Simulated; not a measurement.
# Sr4Zn4Ge6, a composed functional: a self-consistent calculation at fixed positions

Program: an electronic-structure code (development build), plane waves with its own PAW datasets. The cell is a known structure type with other elements put in, at an estimated volume. It was generated, and needn't be a real material.

## Input

Lengths are in Å, energies in eV and positions fractional. Keys for the starting density, mixing and convergence are left out.

```yaml
crystal:
  lattice:
    - [0.0, 4.234115, 0.0]
    - [8.027725, -2.117058, 0.0]
    - [-1.023381, 2.117058, -9.545377]
  atoms:
    - { symbol: Sr, position: [0.26694, 0.86979, 0.33591] }
    - { symbol: Sr, position: [0.73306, 0.13021, 0.66409] }
    - { symbol: Sr, position: [0.39248, 0.73675, 0.95179] }
    - { symbol: Sr, position: [0.60752, 0.26325, 0.04821] }
    - { symbol: Zn, position: [0.03802, 0.76172, 0.68568] }
    - { symbol: Zn, position: [0.96198, 0.23828, 0.31432] }
    - { symbol: Zn, position: [0.4113, 0.4737, 0.6511] }
    - { symbol: Zn, position: [0.5887, 0.5263, 0.3489] }
    - { symbol: Ge, position: [0.07517, 0.02567, 0.87533] }
    - { symbol: Ge, position: [0.92483, 0.97433, 0.12467] }
    - { symbol: Ge, position: [0.15194, 0.50662, 0.20274] }
    - { symbol: Ge, position: [0.84806, 0.49338, 0.79726] }
    - { symbol: Ge, position: [0.3892, 0.23654, 0.45814] }
    - { symbol: Ge, position: [0.6108, 0.76346, 0.54186] }
kpoints:
  mp_grid: { grid: [5, 3, 2], shift: [0.0, 0.5, 0.0] }
magnetization:
  spin_polarized: false
scf:
  occupations: { method: fermi_dirac }
  lower_state_search: "off"
hamiltonian:
  pseudopotentials: { kind: paw }
  xc: { exchange: r2scan, correlation: pbe }
basis:
  ecutwfc: 500
```

## Result

- Free energy: -53337.8094 eV per cell, -3809.8435 eV per atom (its zero depends on the PAW datasets)
- Energy extrapolated to zero smearing: -53337.6915 eV per cell
- Valence electrons: 172
- k-points at the start of the run: 16
- Spin: not polarised

Electrons near each atom are the smooth valence density's integral over a sphere (radii in Å: Sr 1.40, Zn 1.40, Ge 1.40). The spheres may overlap, only waves up to 11 Å⁻¹ are summed, and the values aren't ionic charges.

| Atom | Electrons |
|---|---|
| Sr 1 | 8.13 |
| Sr 2 | 8.13 |
| Sr 3 | 8.09 |
| Sr 4 | 8.09 |
| Zn 5 | 11.38 |
| Zn 6 | 11.38 |
| Zn 7 | 11.34 |
| Zn 8 | 11.34 |
| Ge 9 | 13.02 |
| Ge 10 | 13.02 |
| Ge 11 | 13.06 |
| Ge 12 | 13.06 |
| Ge 13 | 13.09 |
| Ge 14 | 13.09 |

Long-wave Fourier components of the smooth valence density, as its integral over the cell times exp(-iG·r), in electrons:

| h k l | d, Å | Re | Im |
|---|---|---|---|
| 0 0 1 | 9.545 | -13.5 | 0.00 |
| 0 1 0 | 7.982 | -8.31 | 0.00 |
| 0 1 -1 | 6.472 | 27.8 | 0.00 |
| 0 1 1 | 5.825 | -1.18 | 0.00 |
| 0 0 2 | 4.773 | -14.9 | 0.00 |
| 0 1 -2 | 4.303 | 9.85 | 0.00 |
| 1 0 0 | 4.024 | 7.26 | 0.00 |
| 1 -1 1 | 4.024 | 7.27 | 0.00 |
| 0 2 0 | 3.991 | 7.81 | 0.00 |
| 1 0 1 | 3.979 | 18.4 | 0.00 |
| 1 -1 0 | 3.979 | 18.4 | 0.00 |
| 0 1 2 | 3.917 | 31.9 | 0.00 |
| 0 2 -1 | 3.830 | 23.1 | 0.00 |
| 0 2 1 | 3.550 | 32.4 | 0.00 |

This state isn't known to be the ground state.
